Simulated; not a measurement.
# F3KMn, PBEsol with spin-orbit coupling: a self-consistent calculation at fixed positions

Program: an electronic-structure code (development build), plane waves with its own PAW datasets. The cell matches entry 2102560 of the Crystallography Open Database, at 1.011 times its volume per atom.

## Input

Lengths are in Å, energies in eV and positions fractional. Keys for the starting density, mixing and convergence are left out.

```yaml
crystal:
  lattice:
    - [4.199929, 0.0, 0.0]
    - [0.0, 4.199929, 0.0]
    - [0.0, 0.0, 4.199929]
  atoms:
    - { symbol: F, position: [0.5, 0.0, 0.0] }
    - { symbol: F, position: [0.0, 0.5, 0.0] }
    - { symbol: F, position: [0.0, 0.0, 0.5] }
    - { symbol: K, position: [0.5, 0.5, 0.5] }
    - { symbol: Mn, position: [0.0, 0.0, 0.0], spin: 4.5, spin_axis: [-0.72967, 0.56338, 0.38755] }
kpoints:
  mp_grid: { grid: [4, 4, 4], shift: [0.5, 0.5, 0.5] }
magnetization:
  noncollinear: true
  spin_orbit: true
scf:
  occupations: { method: fermi_dirac }
hamiltonian:
  pseudopotentials: { kind: paw_fr }
  xc: pbesol
basis:
  ecutwfc: 420
```

## Result

- Free energy: -7790.3864 eV per cell, -1558.0773 eV per atom (its zero depends on the PAW datasets)
- Energy extrapolated to zero smearing: -7790.3863 eV per cell
- Valence electrons: 45
- k-points at the start of the run: 32
- Spin: spinor wavefunctions
- Total spin moment of the cell: about (-3.6, 2.8, 1.9) μB

Electrons near each atom are the smooth valence density's integral over a sphere (radii in Å: F 0.96, K 1.40, Mn 1.40). The spheres may overlap, only waves up to 11 Å⁻¹ are summed, and the values aren't ionic charges. The spin moments are the program's own, under a smooth weight round each atom that overlaps its neighbours', so an atom can show some of a neighbour's spin and they needn't add up to the total.

| Atom | Electrons | Spin moment (x, y, z), μB |
|---|---|---|
| F 1 | 6.70 | -0.24, 0.18, 0.13 |
| F 2 | 6.70 | -0.24, 0.18, 0.13 |
| F 3 | 6.70 | -0.24, 0.18, 0.13 |
| K 4 | 7.80 | 0.00, 0.00, 0.00 |
| Mn 5 | 14.24 | -3.13, 2.42, 1.66 |

Long-wave Fourier components of the smooth valence density, as its integral over the cell times exp(-iG·r), in electrons:

| h k l | d, Å | Re | Im |
|---|---|---|---|
| 0 0 1 | 4.200 | 11.9 | 0.00 |
| 0 1 0 | 4.200 | 11.9 | 0.00 |
| 1 0 0 | 4.200 | 11.9 | 0.00 |
| 0 1 1 | 2.970 | 9.77 | 0.00 |
| 0 1 -1 | 2.970 | 9.77 | 0.00 |
| 1 0 1 | 2.970 | 9.77 | 0.00 |
| 1 0 -1 | 2.970 | 9.77 | 0.00 |
| 1 1 0 | 2.970 | 9.77 | 0.00 |
| 1 -1 0 | 2.970 | 9.77 | 0.00 |
| 1 1 1 | 2.425 | -9.33 | 0.00 |
| 1 1 -1 | 2.425 | -9.33 | 0.00 |
| 1 -1 1 | 2.425 | -9.33 | 0.00 |
| 1 -1 -1 | 2.425 | -9.33 | 0.00 |
| 0 0 2 | 2.100 | 23.8 | 0.00 |

This state isn't known to be the ground state.
